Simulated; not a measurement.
# Mg2Ba2P2, r2SCAN: a self-consistent calculation at fixed positions

Program: an electronic-structure code (development build), plane waves with its own PAW datasets. The cell is a known structure type with other elements put in, at an estimated volume. It was generated, and needn't be a real material.

## Input

Lengths are in Å, energies in eV and positions fractional. Keys for the starting density, mixing and convergence are left out.

```yaml
crystal:
  lattice:
    - [4.584713, 0.0, 0.0]
    - [0.0, 4.584713, 0.0]
    - [0.0, 0.0, 7.82563]
  atoms:
    - { symbol: Mg, position: [0.0, 0.0, 0.0] }
    - { symbol: Mg, position: [0.5, 0.5, 0.0] }
    - { symbol: Ba, position: [0.5, 0.0, 0.661] }
    - { symbol: Ba, position: [0.0, 0.5, 0.339] }
    - { symbol: P, position: [0.5, 0.0, 0.205] }
    - { symbol: P, position: [0.0, 0.5, 0.795] }
kpoints:
  mp_grid: { grid: [4, 4, 3], shift: [0.0, 0.0, 0.0] }
magnetization:
  spin_polarized: false
scf:
  occupations: { method: cold, width: 0.1161 }
  lower_state_search: "off"
hamiltonian:
  pseudopotentials: { kind: paw }
  xc: r2scan
basis:
  ecutwfc: 500
```

## Result

- Free energy: -17304.4835 eV per cell, -2884.0806 eV per atom (its zero depends on the PAW datasets)
- Energy extrapolated to zero smearing: -17304.4780 eV per cell
- Valence electrons: 50
- k-points at the start of the run: 12
- Spin: not polarised

Electrons near each atom are the smooth valence density's integral over a sphere (radii in Å: Mg 1.40, Ba 1.40, P 1.39). The spheres may overlap, only waves up to 11 Å⁻¹ are summed, and the values aren't ionic charges.

| Atom | Electrons |
|---|---|
| Mg 1 | 8.90 |
| Mg 2 | 8.90 |
| Ba 3 | 7.40 |
| Ba 4 | 7.40 |
| P 5 | 4.38 |
| P 6 | 4.38 |

Long-wave Fourier components of the smooth valence density, as its integral over the cell times exp(-iG·r), in electrons:

| h k l | d, Å | Re | Im |
|---|---|---|---|
| 0 0 1 | 7.826 | 12.2 | 0.00 |
| 0 1 1 | 3.956 | 0.00 | 3.07 |
| 0 1 -1 | 3.956 | 0.00 | -3.07 |
| 1 0 1 | 3.956 | 0.00 | -3.07 |
| 1 0 -1 | 3.956 | 0.00 | 3.07 |
| 0 0 2 | 3.913 | 6.38 | 0.00 |
| 1 1 0 | 3.242 | 2.69 | 0.00 |
| 1 -1 0 | 3.242 | 2.69 | 0.00 |
| 1 1 1 | 2.995 | 16.6 | 0.00 |
| 1 1 -1 | 2.995 | 16.6 | 0.00 |
| 1 -1 1 | 2.995 | 16.6 | 0.00 |
| 1 -1 -1 | 2.995 | 16.6 | 0.00 |
| 0 1 2 | 2.976 | 0.00 | -8.01 |
| 0 1 -2 | 2.976 | 0.00 | 8.01 |

This state isn't known to be the ground state.
